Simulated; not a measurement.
# Nb2Ag2Eu2, PBE: a self-consistent calculation at fixed positions

Program: an electronic-structure code (development build), plane waves with its own PAW datasets. The cell is a known structure type with other elements put in, at an estimated volume. It was generated, and needn't be a real material.

## Input

Lengths are in Å, energies in eV and positions fractional. Keys for the starting density, mixing and convergence are left out.

```yaml
crystal:
  lattice:
    - [4.558273, 0.0, 0.0]
    - [-2.279137, 3.947584, 0.0]
    - [0.0, 0.0, 7.607091]
  atoms:
    - { symbol: Nb, position: [0.3333, 0.6667, 0.25] }
    - { symbol: Nb, position: [0.6666, 0.3333, 0.75] }
    - { symbol: Ag, position: [0.3333, 0.6667, 0.75] }
    - { symbol: Ag, position: [0.6666, 0.3333, 0.25] }
    - { symbol: Eu, position: [0.0, 0.0, 0.0] }
    - { symbol: Eu, position: [0.0, 0.0, 0.5] }
kpoints:
  mp_grid: { grid: [5, 5, 3], shift: [0.0, 0.0, 0.0] }
magnetization:
  spin_polarized: false
scf:
  occupations: { method: fermi_dirac }
  lower_state_search: "off"
hamiltonian:
  pseudopotentials: { kind: paw }
  xc: pbe
basis:
  ecutwfc: 420
```

## Result

- Free energy: -41802.3465 eV per cell, -6967.0578 eV per atom (its zero depends on the PAW datasets)
- Energy extrapolated to zero smearing: -41801.5094 eV per cell
- Valence electrons: 98
- k-points at the start of the run: 18
- Spin: not polarised

Electrons near each atom are the smooth valence density's integral over a sphere (radii in Å: Nb 1.40, Ag 1.40, Eu 1.40). The spheres may overlap, only waves up to 11 Å⁻¹ are summed, and the values aren't ionic charges.

| Atom | Electrons |
|---|---|
| Nb 1 | 11.32 |
| Nb 2 | 11.32 |
| Ag 3 | 18.34 |
| Ag 4 | 18.34 |
| Eu 5 | 14.80 |
| Eu 6 | 14.80 |

Long-wave Fourier components of the smooth valence density, as its integral over the cell times exp(-iG·r), in electrons:

| h k l | d, Å | Re | Im |
|---|---|---|---|
| 0 1 0 | 3.948 | 0.18 | 0.00 |
| 1 -1 0 | 3.948 | 0.17 | -0.01 |
| 1 0 0 | 3.948 | 0.17 | -0.01 |
| 0 0 2 | 3.804 | -23.0 | 0.00 |
| 0 1 1 | 3.504 | -10.5 | 0.00 |
| 0 1 -1 | 3.504 | 10.5 | 0.00 |
| 1 0 1 | 3.504 | 10.5 | 0.00 |
| 1 0 -1 | 3.504 | -10.5 | 0.00 |
| 1 -1 1 | 3.504 | -10.5 | 0.00 |
| 1 -1 -1 | 3.504 | 10.5 | 0.00 |
| 0 1 2 | 2.739 | 35.3 | 0.00 |
| 0 1 -2 | 2.739 | 35.3 | 0.00 |
| 1 -1 2 | 2.739 | 35.3 | 0.01 |
| 1 -1 -2 | 2.739 | 35.3 | 0.01 |

This state isn't known to be the ground state.
